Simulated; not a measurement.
# EuP2Zn2, a composed functional: a self-consistent calculation at fixed positions

Program: an electronic-structure code (development build), plane waves with its own PAW datasets. The cell is a known structure type with other elements put in, at an estimated volume. It was generated, and needn't be a real material.

## Input

Lengths are in Å, energies in eV and positions fractional. Keys for the starting density, mixing and convergence are left out.

```yaml
crystal:
  lattice:
    - [2.10839485, 3.65184396, 0.0]
    - [-2.10839485, 3.65184396, 0.0]
    - [0.0, 0.0, 7.15928038]
  atoms:
    - { symbol: Eu, position: [0.0, 0.0, 0.0] }
    - { symbol: P, position: [0.3333, 0.3334, 0.26] }
    - { symbol: P, position: [0.6667, 0.6666, 0.74] }
    - { symbol: Zn, position: [0.3333, 0.3334, 0.62] }
    - { symbol: Zn, position: [0.6667, 0.6666, 0.38] }
kpoints:
  mp_grid: { grid: [5, 5, 3], shift: [0.0, 0.0, 0.0] }
magnetization:
  spin_polarized: false
scf:
  occupations: { method: fermi_dirac }
  lower_state_search: standard
hamiltonian:
  pseudopotentials: { kind: paw }
  xc: { exchange: r2scan, correlation: pbe }
basis:
  ecutwfc: 500
```

## Result

- Free energy: -16944.3178 eV per cell, -3388.8636 eV per atom (its zero depends on the PAW datasets)
- Energy extrapolated to zero smearing: -16944.2391 eV per cell
- Valence electrons: 51
- k-points at the start of the run: 38 (the crystal's symmetry wasn't imposed)
- Spin: not polarised

Electrons near each atom are the smooth valence density's integral over a sphere (radii in Å: Eu 1.40, P 1.39, Zn 1.40). The spheres may overlap, only waves up to 11 Å⁻¹ are summed, and the values aren't ionic charges.

| Atom | Electrons |
|---|---|
| Eu 1 | 14.67 |
| P 2 | 4.56 |
| P 3 | 4.56 |
| Zn 4 | 11.14 |
| Zn 5 | 11.14 |

Long-wave Fourier components of the smooth valence density, as its integral over the cell times exp(-iG·r), in electrons:

| h k l | d, Å | Re | Im |
|---|---|---|---|
| 0 0 1 | 7.159 | -1.75 | 0.00 |
| 0 1 0 | 3.652 | -0.64 | 0.00 |
| 1 0 0 | 3.652 | -0.63 | 0.00 |
| 1 1 0 | 3.652 | -0.63 | 0.00 |
| 0 0 2 | 3.580 | 7.13 | 0.00 |
| 0 1 1 | 3.253 | 23.5 | 0.00 |
| 0 1 -1 | 3.253 | 10.1 | 0.00 |
| 1 0 1 | 3.253 | 23.5 | 0.00 |
| 1 0 -1 | 3.253 | 10.1 | 0.00 |
| 1 1 1 | 3.253 | 10.1 | 0.00 |
| 1 1 -1 | 3.253 | 23.5 | 0.00 |
| 0 1 2 | 2.556 | -4.10 | 0.00 |
| 0 1 -2 | 2.556 | 21.9 | 0.00 |
| 1 0 2 | 2.556 | -4.11 | 0.00 |

This state isn't known to be the ground state.
